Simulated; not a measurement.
# Au3Y3Ge3, a composed functional: a self-consistent calculation at fixed positions

Program: an electronic-structure code (development build), plane waves with its own PAW datasets. The cell is a known structure type with other elements put in, at an estimated volume. It was generated, and needn't be a real material.

## Input

Lengths are in Å, energies in eV and positions fractional. Keys for the starting density, mixing and convergence are left out.

```yaml
crystal:
  lattice:
    - [3.563617, 6.172362, 0.0]
    - [-3.563617, 6.172362, 0.0]
    - [0.0, 0.0, 4.213624]
  atoms:
    - { symbol: Au, position: [0.3333, 0.3334, 0.5] }
    - { symbol: Au, position: [0.6667, 0.6666, 0.5] }
    - { symbol: Au, position: [0.0, 0.0, 0.0] }
    - { symbol: "Y", position: [0.5845, 0.4155, 0.0] }
    - { symbol: "Y", position: [0.4155, 0.0, 0.0] }
    - { symbol: "Y", position: [0.0, 0.5845, 0.0] }
    - { symbol: Ge, position: [0.2471, 0.7529, 0.5] }
    - { symbol: Ge, position: [0.7529, 0.0, 0.5] }
    - { symbol: Ge, position: [0.0, 0.2471, 0.5] }
kpoints:
  mp_grid: { grid: [2, 2, 3], shift: [0, 0, 0] }
magnetization:
  spin_polarized: false
scf:
  occupations: { method: fermi_dirac, width: 0.0603 }
hamiltonian:
  pseudopotentials: { kind: paw }
  xc:
    exchange: hjs_pbesol
    correlation: pbesol
    exx: { coeff: 0.316, omega: 0.246 }
basis:
  ecutwfc: 420
```

## Result

The hybrid ran on the mesh above. Its free energy and density were then corrected to a 3×3×4 mesh, by adding the change that a PBEsol run showed between the two meshes.

- Free energy: -63437.0415 eV per cell, -7048.5602 eV per atom (its zero depends on the PAW datasets)
- Valence electrons: 132
- k-points at the start of the run: 6
- Spin: not polarised

Electrons near each atom are the smooth valence density's integral over a sphere (radii in Å: Au 1.40, Y 1.40, Ge 1.40). The spheres may overlap, only waves up to 11 Å⁻¹ are summed, and the values aren't ionic charges.

| Atom | Electrons |
|---|---|
| Au 1 | 18.06 |
| Au 2 | 18.06 |
| Au 3 | 18.02 |
| Y 4 | 8.79 |
| Y 5 | 8.79 |
| Y 6 | 8.79 |
| Ge 7 | 12.92 |
| Ge 8 | 12.92 |
| Ge 9 | 12.92 |

Long-wave Fourier components of the smooth valence density, as the integral over the cell of the density times exp(-iG·r), in electrons:

| h k l | d, Å | Re | Im |
|---|---|---|---|
| 0 1 0 | 6.172 | 6.53 | 0.00 |
| 1 0 0 | 6.172 | 6.55 | 0.00 |
| 1 1 0 | 6.172 | 6.55 | 0.00 |
| 0 0 1 | 4.214 | -27.2 | 0.00 |
| 1 2 0 | 3.564 | 22.4 | 9.05 |
| 1 -1 0 | 3.564 | 22.4 | 9.05 |
| 2 1 0 | 3.564 | 22.4 | -9.05 |
| 0 1 1 | 3.480 | 11.1 | 0.00 |
| 0 1 -1 | 3.480 | 11.1 | 0.00 |
| 1 0 1 | 3.480 | 11.1 | 0.00 |
| 1 0 -1 | 3.480 | 11.1 | 0.00 |
| 1 1 1 | 3.480 | 11.1 | 0.00 |
| 1 1 -1 | 3.480 | 11.1 | 0.00 |
| 0 2 0 | 3.086 | 0.61 | 0.00 |

This state isn't known to be the ground state.
